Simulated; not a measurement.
# Ba2Au2Sb2, a composed functional: a self-consistent calculation at fixed positions

Program: an electronic-structure code (development build), plane waves with its own PAW datasets. The cell is disordered. It was generated, and needn't be a real material.

## Input

Lengths are in Å, energies in eV and positions fractional. Keys for the starting density, mixing and convergence are left out.

```yaml
crystal:
  lattice:
    - [5.004286, 0.422065, 0.748825]
    - [0.157432, 6.538989, 0.374007]
    - [1.027866, -0.865404, 5.997311]
  atoms:
    - { symbol: Ba, position: [0.303099, 0.781436, 0.011282] }
    - { symbol: Ba, position: [0.934206, 0.024704, 0.621073] }
    - { symbol: Au, position: [0.63598, 0.135073, 0.178509] }
    - { symbol: Au, position: [0.146869, 0.286426, 0.019598] }
    - { symbol: Sb, position: [0.983053, 0.525219, 0.45324] }
    - { symbol: Sb, position: [0.450726, 0.397579, 0.594377] }
kpoints:
  mp_grid: { grid: [4, 3, 3], shift: [0.0, 0.0, 0.5] }
magnetization:
  spin_polarized: false
scf:
  occupations: { method: fermi_dirac, width: 0.0703 }
  lower_state_search: "off"
hamiltonian:
  pseudopotentials: { kind: paw }
  xc:
    exchange: { pbe: { weight: 1.0, kappa: 0.847, mu: 0.1752 } }
    correlation: { pbe: { weight: 1.0, beta: 0.0764 } }
basis:
  ecutwfc: 420
```

## Result

- Free energy: -50835.8150 eV per cell, -8472.6358 eV per atom (its zero depends on the PAW datasets)
- Energy extrapolated to zero smearing: -50835.7937 eV per cell
- Valence electrons: 88
- k-points at the start of the run: 19
- Spin: not polarised

Electrons near each atom are the smooth valence density's integral over a sphere (radii in Å: Ba 1.40, Au 1.40, Sb 1.40). The spheres may overlap, only waves up to 11 Å⁻¹ are summed, and the values aren't ionic charges.

| Atom | Electrons |
|---|---|
| Ba 1 | 7.39 |
| Ba 2 | 7.41 |
| Au 3 | 17.80 |
| Au 4 | 17.82 |
| Sb 5 | 13.20 |
| Sb 6 | 13.20 |

Long-wave Fourier components of the smooth valence density, as the integral over the cell of the density times exp(-iG·r), in electrons:

| h k l | d, Å | Re | Im |
|---|---|---|---|
| 0 1 0 | 6.460 | -7.09 | -29.0 |
| 0 0 1 | 5.825 | 2.86 | -9.17 |
| 1 0 0 | 4.796 | 3.39 | -6.33 |
| 0 1 -1 | 4.613 | 23.3 | -2.63 |
| 1 0 1 | 4.437 | 6.23 | -10.2 |
| 1 1 0 | 4.152 | -6.27 | 16.9 |
| 0 1 1 | 4.087 | 9.56 | -15.9 |
| 1 1 1 | 3.733 | 0.11 | -1.22 |
| 1 -1 0 | 3.607 | -5.76 | 7.61 |
| 1 -1 1 | 3.587 | -2.30 | 36.7 |
| 1 0 -1 | 3.243 | -9.37 | -10.5 |
| 0 2 0 | 3.230 | -0.98 | -0.71 |
| 1 1 -1 | 3.113 | -10.8 | -16.6 |
| 0 2 -1 | 2.982 | -11.8 | -6.19 |

This state isn't known to be the ground state.
